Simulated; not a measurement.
# Al2Sb2Sr, PBE0: a self-consistent calculation at fixed positions

Program: an electronic-structure code (development build), plane waves with its own PAW datasets. The cell is a known structure type with other elements put in, then strained and with its atoms displaced. It was generated, and needn't be a real material.

## Input

Lengths are in Å, energies in eV and positions fractional. Keys for the starting density, mixing and convergence are left out.

```yaml
crystal:
  lattice:
    - [4.664406, -0.00568, 0.001137]
    - [-2.337122, 4.056258, -0.001265]
    - [0.001895, -0.00134, 7.784377]
  atoms:
    - { symbol: Al, position: [0.340933, 0.652322, 0.628506] }
    - { symbol: Al, position: [0.682559, 0.350821, 0.35241] }
    - { symbol: Sb, position: [0.278148, 0.652556, 0.256371] }
    - { symbol: Sb, position: [0.647605, 0.336064, 0.73872] }
    - { symbol: Sr, position: [0.000704, 0.996661, 0.99575] }
kpoints:
  mp_grid: { grid: [3, 3, 1], shift: [0, 0, 0] }
magnetization:
  spin_polarized: false
scf:
  occupations: { method: gaussian, width: 0.1488 }
hamiltonian:
  pseudopotentials: { kind: paw }
  xc: pbe0
basis:
  ecutwfc: 420
```

## Result

The hybrid ran on the mesh above. Its free energy and density were then corrected to a 5×5×3 mesh, by adding the change that a PBE run showed between the two meshes.

- Free energy: -17599.7110 eV per cell, -3519.9422 eV per atom (its zero depends on the PAW datasets)
- Valence electrons: 46
- k-points at the start of the run: 5
- Spin: not polarised

Electrons near each atom are the smooth valence density's integral over a sphere (radii in Å: Al 1.40, Sb 1.40, Sr 1.40). The spheres may overlap, only waves up to 11 Å⁻¹ are summed, and the values aren't ionic charges.

| Atom | Electrons |
|---|---|
| Al 1 | 1.86 |
| Al 2 | 1.92 |
| Sb 3 | 13.24 |
| Sb 4 | 13.20 |
| Sr 5 | 8.01 |

Long-wave Fourier components of the smooth valence density, as its integral over the cell times exp(-iG·r), in electrons:

| h k l | d, Å | Re | Im |
|---|---|---|---|
| 0 0 1 | 7.784 | 4.00 | 0.01 |
| 0 1 0 | 4.053 | -7.17 | -0.30 |
| 1 -1 0 | 4.047 | -6.71 | -2.51 |
| 1 0 0 | 4.039 | -3.42 | -1.98 |
| 0 0 2 | 3.892 | -15.8 | -0.38 |
| 0 1 -1 | 3.596 | -9.23 | -0.48 |
| 0 1 1 | 3.595 | 22.7 | 1.15 |
| 1 -1 1 | 3.592 | 22.0 | 3.74 |
| 1 -1 -1 | 3.590 | -8.93 | -3.48 |
| 1 0 1 | 3.585 | -10.5 | -4.40 |
| 1 0 -1 | 3.585 | 23.5 | 4.05 |
| 0 1 -2 | 2.808 | 14.4 | -0.04 |
| 0 1 2 | 2.807 | 12.3 | 0.86 |
| 1 -1 2 | 2.806 | 12.3 | 1.86 |

This state isn't known to be the ground state.
